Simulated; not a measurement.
# Pb2I2F2H, r2SCAN: a self-consistent calculation at fixed positions

Program: an electronic-structure code (development build), plane waves with its own PAW datasets. The cell is a crystal's, with a point defect. It was generated, and needn't be a real material.

## Input

Lengths are in Å, energies in eV and positions fractional. Keys for the starting density, mixing and convergence are left out.

```yaml
crystal:
  lattice:
    - [4.35174, -0.046142, 0.023036]
    - [-0.046142, 4.30786, -0.093945]
    - [0.04784, -0.195099, 9.09443]
  atoms:
    - { symbol: Pb, position: [0.247892, 0.254978, 0.174788] }
    - { symbol: Pb, position: [0.754833, 0.743927, 0.837029] }
    - { symbol: I, position: [0.259943, 0.238344, 0.659258] }
    - { symbol: I, position: [0.746423, 0.746381, 0.341953] }
    - { symbol: F, position: [0.762689, 0.246394, 0.997301] }
    - { symbol: F, position: [0.25274, 0.745709, 0.997529] }
    - { symbol: H, position: [0.322064, 0.750291, 0.521262] }
kpoints:
  mp_grid: { grid: [4, 4, 2], shift: [0.5, 0.5, 0.5] }
magnetization:
  spin_polarized: false
scf:
  occupations: { method: fermi_dirac }
  lower_state_search: "off"
hamiltonian:
  pseudopotentials: { kind: paw }
  xc: r2scan
basis:
  ecutwfc: 500
```

## Result

- Free energy: -40534.4585 eV per cell, -5790.6369 eV per atom (its zero depends on the PAW datasets)
- Energy extrapolated to zero smearing: -40534.4057 eV per cell
- Valence electrons: 77
- k-points at the start of the run: 16
- Spin: not polarised

Electrons near each atom are the smooth valence density's integral over a sphere (radii in Å: Pb 1.40, I 1.40, F 0.96, H 0.66). The spheres may overlap, only waves up to 11 Å⁻¹ are summed, and the values aren't ionic charges.

| Atom | Electrons |
|---|---|
| Pb 1 | 11.70 |
| Pb 2 | 11.70 |
| I 3 | 15.05 |
| I 4 | 15.06 |
| F 5 | 6.67 |
| F 6 | 6.67 |
| H 7 | 0.51 |

Long-wave Fourier components of the smooth valence density, as the integral over the cell of the density times exp(-iG·r), in electrons:

| h k l | d, Å | Re | Im |
|---|---|---|---|
| 0 0 1 | 9.088 | 7.90 | -0.03 |
| 0 0 2 | 4.544 | -7.95 | 1.05 |
| 1 0 0 | 4.351 | -0.63 | -0.76 |
| 0 1 0 | 4.304 | -0.07 | 0.87 |
| 0 1 -1 | 3.956 | -5.09 | -1.22 |
| 1 0 1 | 3.939 | 6.09 | 0.85 |
| 1 0 -1 | 3.909 | -3.12 | 1.49 |
| 0 1 1 | 3.827 | 3.73 | 0.67 |
| 0 1 -2 | 3.194 | 32.6 | 2.77 |
| 1 0 2 | 3.158 | -32.3 | 1.11 |
| 1 0 -2 | 3.127 | 32.6 | -0.12 |
| 1 -1 0 | 3.092 | 24.1 | -0.48 |
| 0 1 2 | 3.060 | -31.3 | 0.74 |
| 0 0 3 | 3.029 | 15.6 | 2.26 |

This state isn't known to be the ground state.
